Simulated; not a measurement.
# F6Cs2TaK, PBE: a self-consistent calculation at fixed positions

Program: an electronic-structure code (development build), plane waves with its own PAW datasets. The cell is a known structure type with other elements put in, then strained and with its atoms displaced. It was generated, and needn't be a real material.

## Input

Lengths are in Å, energies in eV and positions fractional. Keys for the starting density, mixing and convergence are left out.

```yaml
crystal:
  lattice:
    - [0.023211, 6.165306, -0.006782]
    - [5.895768, 0.023211, 0.063818]
    - [2.91271, 3.09923, -4.351389]
  atoms:
    - { symbol: F, position: [0.227291, 0.231167, 0.54906] }
    - { symbol: F, position: [0.792646, 0.782746, 0.429899] }
    - { symbol: F, position: [0.2157, 0.204815, 0.999474] }
    - { symbol: F, position: [0.211102, 0.795966, 0.001091] }
    - { symbol: F, position: [0.792846, 0.784165, 0.002462] }
    - { symbol: F, position: [0.78897, 0.209587, 0.994302] }
    - { symbol: Cs, position: [0.247628, 0.747487, 0.495025] }
    - { symbol: Cs, position: [0.747763, 0.255116, 0.497933] }
    - { symbol: Ta, position: [0.999894, 0.005633, 0.002282] }
    - { symbol: K, position: [0.499348, 0.499906, 0.996428] }
kpoints:
  mp_grid: { grid: [4, 4, 4], shift: [0.5, 0.0, 0.0] }
magnetization:
  spin_polarized: false
scf:
  occupations: { method: fermi_dirac }
  lower_state_search: "off"
hamiltonian:
  pseudopotentials: { kind: paw }
  xc: pbe
basis:
  ecutwfc: 420
```

## Result

- Free energy: -27666.1022 eV per cell, -2766.6102 eV per atom (its zero depends on the PAW datasets)
- Energy extrapolated to zero smearing: -27665.9755 eV per cell
- Valence electrons: 82
- k-points at the start of the run: 32
- Spin: not polarised

Electrons near each atom are the smooth valence density's integral over a sphere (radii in Å: F 0.96, Cs 1.40, Ta 1.40, K 1.40). The spheres may overlap, only waves up to 11 Å⁻¹ are summed, and the values aren't ionic charges.

| Atom | Electrons |
|---|---|
| F 1 | 6.78 |
| F 2 | 6.82 |
| F 3 | 6.90 |
| F 4 | 6.88 |
| F 5 | 6.85 |
| F 6 | 6.89 |
| Cs 7 | 6.75 |
| Cs 8 | 6.76 |
| Ta 9 | 13.74 |
| K 10 | 8.00 |

Long-wave Fourier components of the smooth valence density, as its integral over the cell times exp(-iG·r), in electrons:

| h k l | d, Å | Re | Im |
|---|---|---|---|
| 1 0 1 | 5.047 | 10.9 | -0.35 |
| 1 0 0 | 5.036 | 11.6 | -0.28 |
| 0 1 0 | 4.940 | 11.1 | -0.39 |
| 0 1 1 | 4.842 | 12.7 | -0.44 |
| 0 0 1 | 4.379 | 18.7 | -0.88 |
| 1 1 1 | 4.277 | 19.4 | -1.11 |
| 1 -1 0 | 4.244 | 19.5 | -1.08 |
| 2 0 1 | 3.083 | 9.83 | 0.18 |
| 1 1 0 | 3.081 | 9.28 | 0.66 |
| 1 -1 1 | 3.074 | 9.08 | -0.99 |
| 1 1 2 | 3.039 | 8.97 | 0.05 |
| 1 -1 -1 | 3.022 | 9.23 | 0.46 |
| 0 2 1 | 2.947 | 9.30 | -1.04 |
| 1 0 2 | 2.641 | 0.70 | -0.80 |

This state isn't known to be the ground state.
